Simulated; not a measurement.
# Ba4Zn2P4, r2SCAN: a self-consistent calculation at fixed positions

Program: an electronic-structure code (development build), plane waves with its own PAW datasets. The cell is strained, with displaced atoms. It was generated, and needn't be a real material.

## Input

Lengths are in Å, energies in eV and positions fractional. Keys for the starting density, mixing and convergence are left out.

```yaml
crystal:
  lattice:
    - [0.037592, -0.0272, 6.447892]
    - [6.775347, 0.090494, 0.039776]
    - [3.456666, 6.619753, -3.231978]
  atoms:
    - { symbol: Ba, position: [0.330393, 0.823151, 0.718611] }
    - { symbol: Ba, position: [0.699641, 0.164582, 0.311172] }
    - { symbol: Ba, position: [0.153075, 0.531595, 0.313551] }
    - { symbol: Ba, position: [0.880538, 0.433997, 0.73132] }
    - { symbol: Zn, position: [0.244542, 0.005096, 0.003789] }
    - { symbol: Zn, position: [0.775108, 0.008811, 0.005301] }
    - { symbol: P, position: [0.117302, 0.098188, 0.224091] }
    - { symbol: P, position: [0.922203, 0.867415, 0.817215] }
    - { symbol: P, position: [0.41606, 0.298879, 0.764987] }
    - { symbol: P, position: [0.564553, 0.698188, 0.19185] }
kpoints:
  mp_grid: { grid: [3, 3, 3], shift: [0.5, 0.5, 0.0] }
magnetization:
  spin_polarized: false
scf:
  occupations: { method: fermi_dirac, width: 0.1395 }
  lower_state_search: "off"
hamiltonian:
  pseudopotentials: { kind: paw }
  xc: r2scan
basis:
  ecutwfc: 500
```

## Result

- Free energy: -33555.7192 eV per cell, -3355.5719 eV per atom (its zero depends on the PAW datasets)
- Energy extrapolated to zero smearing: -33555.7121 eV per cell
- Valence electrons: 84
- k-points at the start of the run: 14
- Spin: not polarised

Electrons near each atom are the smooth valence density's integral over a sphere (radii in Å: Ba 1.40, Zn 1.40, P 1.39). The spheres may overlap, only waves up to 11 Å⁻¹ are summed, and the values aren't ionic charges.

| Atom | Electrons |
|---|---|
| Ba 1 | 7.38 |
| Ba 2 | 7.36 |
| Ba 3 | 7.39 |
| Ba 4 | 7.39 |
| Zn 5 | 11.37 |
| Zn 6 | 11.29 |
| P 7 | 4.50 |
| P 8 | 4.50 |
| P 9 | 4.49 |
| P 10 | 4.46 |

Long-wave Fourier components of the smooth valence density, as its integral over the cell times exp(-iG·r), in electrons:

| h k l | d, Å | Re | Im |
|---|---|---|---|
| 0 0 1 | 6.559 | 18.1 | 0.29 |
| 0 1 1 | 6.085 | 18.6 | 0.11 |
| 0 1 0 | 5.954 | 18.2 | -1.47 |
| 1 0 -1 | 5.806 | 0.32 | 0.68 |
| 1 0 0 | 5.766 | 4.96 | -1.85 |
| 1 1 0 | 4.698 | 5.41 | -0.75 |
| 1 -1 -1 | 4.643 | -1.91 | 0.38 |
| 1 1 1 | 3.842 | 6.92 | -2.90 |
| 1 -1 -2 | 3.834 | 9.49 | 2.22 |
| 1 1 -1 | 3.797 | -3.92 | -1.33 |
| 1 -1 0 | 3.746 | -6.55 | 1.97 |
| 0 1 2 | 3.719 | 23.8 | -1.25 |
| 1 0 -2 | 3.634 | 1.82 | -1.76 |
| 0 1 -1 | 3.630 | 23.3 | 2.07 |

This state isn't known to be the ground state.
